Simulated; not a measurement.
# YKS2, a composed functional: a self-consistent calculation at fixed positions

Program: an electronic-structure code (development build), plane waves with its own PAW datasets. The cell is a known structure type with other elements put in, at an estimated volume. It was generated, and needn't be a real material.

## Input

Lengths are in Å, energies in eV and positions fractional. Keys for the starting density, mixing and convergence are left out.

```yaml
crystal:
  lattice:
    - [4.030252, 0.0, 0.0]
    - [-2.015126, 3.490307, 0.0]
    - [-2.015126, 1.163436, 7.582283]
  atoms:
    - { symbol: "Y", position: [0.5, 0.5, 0.5] }
    - { symbol: K, position: [0.0, 0.0, 0.0] }
    - { symbol: S, position: [0.2309, 0.7691, 0.6927] }
    - { symbol: S, position: [0.7691, 0.2309, 0.3073] }
kpoints:
  mp_grid: { grid: [3, 3, 2], shift: [0, 0, 0] }
magnetization:
  spin_polarized: false
scf:
  occupations: { method: cold, width: 0.0558 }
hamiltonian:
  pseudopotentials: { kind: paw }
  xc:
    exchange: pbe
    correlation: pbe
    exx: { coeff: 0.466, omega: 0.274 }
basis:
  ecutwfc: 420
```

## Result

The hybrid ran on the mesh above. Its free energy and density were then corrected to a 5×5×3 mesh, by adding the change that a PBE run showed between the two meshes.

- Free energy: -7207.3348 eV per cell, -1801.8337 eV per atom (its zero depends on the PAW datasets)
- Valence electrons: 32
- k-points at the start of the run: 8
- Spin: not polarised

Electrons near each atom are the smooth valence density's integral over a sphere (radii in Å: Y 1.40, K 1.40, S 1.32). The spheres may overlap, only waves up to 11 Å⁻¹ are summed, and the values aren't ionic charges.

| Atom | Electrons |
|---|---|
| Y 1 | 8.75 |
| K 2 | 7.83 |
| S 3 | 5.44 |
| S 4 | 5.44 |

Long-wave Fourier components of the smooth valence density, as its integral over the cell times exp(-iG·r), in electrons:

| h k l | d, Å | Re | Im |
|---|---|---|---|
| 0 0 1 | 7.582 | -5.32 | 0.00 |
| 0 0 2 | 3.791 | 6.81 | 0.00 |
| 1 0 0 | 3.450 | 0.54 | 0.00 |
| 1 -1 -1 | 3.450 | 0.54 | 0.00 |
| 0 1 0 | 3.450 | 0.54 | 0.00 |
| 1 0 -1 | 3.337 | 5.08 | 0.00 |
| 1 -1 0 | 3.337 | 5.08 | 0.00 |
| 0 1 1 | 3.337 | 5.08 | 0.00 |
| 1 0 1 | 2.975 | 14.9 | 0.00 |
| 1 -1 -2 | 2.975 | 14.9 | 0.00 |
| 0 1 -1 | 2.975 | 14.9 | 0.00 |
| 1 0 -2 | 2.769 | 2.56 | 0.00 |
| 1 -1 1 | 2.769 | 2.56 | 0.00 |
| 0 1 2 | 2.769 | 2.56 | 0.00 |

This state isn't known to be the ground state.
